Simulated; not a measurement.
# Be, a composed functional: a self-consistent calculation at fixed positions

Program: an electronic-structure code (development build), plane waves with its own PAW datasets. The system is an isolated atom, molecule or cluster in a periodic box.

## Input

Lengths are in Å, energies in eV and positions fractional. Keys for the starting density, mixing and convergence are left out.

```yaml
crystal:
  lattice:
    - [11.202745, 0.0, 0.0]
    - [0.0, 9.651575, 0.0]
    - [0.0, 0.0, 11.721492]
  atoms:
    - { symbol: Be, position: [0.465628, 0.776494, 0.871481] }
kpoints:
  mp_grid: { grid: [1, 1, 1], shift: [0.0, 0.0, 0.0] }
magnetization:
  spin_polarized: false
scf:
  occupations: { method: gaussian, width: 0.141 }
  lower_state_search: "off"
hamiltonian:
  pseudopotentials: { kind: paw }
  xc:
    exchange: { pbe: { weight: 1.0, kappa: 0.506, mu: 0.2561 } }
    correlation: lda
basis:
  ecutwfc: 420
```

## Result

- Free energy: -92.5176 eV per cell, -92.5176 eV per atom (its zero depends on the PAW datasets)
- Energy extrapolated to zero smearing: -92.5176 eV per cell
- Valence electrons: 2
- k-points at the start of the run: 1
- Spin: not polarised

Electrons near each atom are the smooth valence density's integral over a sphere (radii in Å: Be 1.31). The spheres may overlap, only waves up to 11 Å⁻¹ are summed, and the values aren't ionic charges.

| Atom | Electrons |
|---|---|
| Be 1 | 1.06 |

Long-wave Fourier components of the smooth valence density, as its integral over the cell times exp(-iG·r), in electrons:

| h k l | d, Å | Re | Im |
|---|---|---|---|
| 0 0 1 | 11.722 | 1.24 | 1.30 |
| 1 0 0 | 11.203 | -1.74 | -0.38 |
| 0 1 0 | 9.652 | 0.28 | 1.68 |
| 1 0 1 | 8.099 | -0.83 | -1.37 |
| 1 0 -1 | 8.099 | -1.33 | 0.89 |
| 0 1 1 | 7.451 | -0.92 | 1.23 |
| 0 1 -1 | 7.451 | 1.27 | 0.86 |
| 1 1 0 | 7.312 | 0.08 | -1.52 |
| 1 -1 0 | 7.312 | -0.57 | 1.41 |
| 1 1 1 | 6.204 | 1.04 | -0.90 |
| 1 1 -1 | 6.204 | -0.94 | -1.00 |
| 1 -1 1 | 6.204 | -1.27 | 0.51 |
| 1 -1 -1 | 6.204 | 0.57 | 1.25 |
| 0 0 2 | 5.861 | -0.06 | 1.31 |

This state isn't known to be the ground state.
